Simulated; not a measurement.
# Sb2O8K6, PBE: a self-consistent calculation at fixed positions

Program: an electronic-structure code (development build), plane waves with its own PAW datasets. The cell is a slab in vacuum. It was generated, and needn't be a real material.

## Input

Lengths are in Å, energies in eV and positions fractional. Keys for the starting density, mixing and convergence are left out.

```yaml
crystal:
  lattice:
    - [5.422672, 0.0, 0.0]
    - [-1.943949, 5.508835, 0.0]
    - [0.0, 0.0, 22.45340481]
  atoms:
    - { symbol: Sb, position: [0.234161, 0.468677, 0.5312339] }
    - { symbol: Sb, position: [0.769306, 0.479632, 0.61427572] }
    - { symbol: O, position: [0.53713, 0.284676, 0.38311247] }
    - { symbol: O, position: [0.938018, 0.699414, 0.38761819] }
    - { symbol: O, position: [0.489007, 0.723697, 0.47454616] }
    - { symbol: O, position: [0.065521, 0.254953, 0.48431892] }
    - { symbol: O, position: [0.944941, 0.271723, 0.6030139] }
    - { symbol: O, position: [0.495392, 0.667232, 0.61688753] }
    - { symbol: O, position: [0.003142, 0.694449, 0.54610079] }
    - { symbol: O, position: [0.49947, 0.291788, 0.5459877] }
    - { symbol: K, position: [0.258041, 0.480048, 0.39034472] }
    - { symbol: K, position: [0.729245, 0.495387, 0.46907424] }
    - { symbol: K, position: [0.238829, 0.954551, 0.61497068] }
    - { symbol: K, position: [0.730193, 0.964612, 0.53567569] }
    - { symbol: K, position: [0.259064, 0.001564, 0.46691399] }
    - { symbol: K, position: [0.756078, 0.003431, 0.39606906] }
kpoints:
  mp_grid: { grid: [4, 3, 1], shift: [0.5, 0.5, 0.0] }
magnetization:
  spin_polarized: false
scf:
  occupations: { method: fermi_dirac }
hamiltonian:
  pseudopotentials: { kind: paw }
  xc: pbe
basis:
  ecutwfc: 420
efield:
  axis: 3
  dipole_correction: true
```

## Result

- Free energy: -26724.3956 eV per cell, -1670.2747 eV per atom (its zero depends on the PAW datasets)
- Energy extrapolated to zero smearing: -26724.2365 eV per cell
- Valence electrons: 132
- k-points at the start of the run: 6
- Spin: not polarised

Electrons near each atom are the smooth valence density's integral over a sphere (radii in Å: Sb 1.40, O 0.95, K 1.40). The spheres may overlap, only waves up to 11 Å⁻¹ are summed, and the values aren't ionic charges.

| Atom | Electrons |
|---|---|
| Sb 1 | 14.19 |
| Sb 2 | 13.69 |
| O 3 | 5.46 |
| O 4 | 5.43 |
| O 5 | 5.77 |
| O 6 | 6.03 |
| O 7 | 5.81 |
| O 8 | 5.56 |
| O 9 | 5.74 |
| O 10 | 5.75 |
| K 11 | 8.10 |
| K 12 | 8.45 |
| K 13 | 8.03 |
| K 14 | 8.32 |
| K 15 | 8.22 |
| K 16 | 8.03 |

Long-wave Fourier components of the smooth valence density, as its integral over the cell times exp(-iG·r), in electrons:

| h k l | d, Å | Re | Im |
|---|---|---|---|
| 0 0 1 | 22.453 | -114 | 7.45 |
| 0 0 2 | 11.227 | 68.4 | -11.7 |
| 0 0 3 | 7.484 | -18.0 | 11.5 |
| 0 0 4 | 5.613 | -15.6 | -8.33 |
| 0 1 0 | 5.509 | -21.3 | -2.58 |
| 0 1 1 | 5.350 | 17.1 | -2.74 |
| 0 1 -1 | 5.350 | 18.6 | 7.72 |
| 1 0 0 | 5.114 | -0.35 | 2.52 |
| 1 0 1 | 4.986 | -1.56 | 1.35 |
| 1 0 -1 | 4.986 | 1.91 | -2.08 |
| 0 1 2 | 4.946 | -8.95 | 6.30 |
| 0 1 -2 | 4.946 | -9.74 | -10.7 |
| 1 0 2 | 4.654 | 2.38 | -7.93 |
| 1 0 -2 | 4.654 | -2.15 | -1.85 |

This state isn't known to be the ground state.
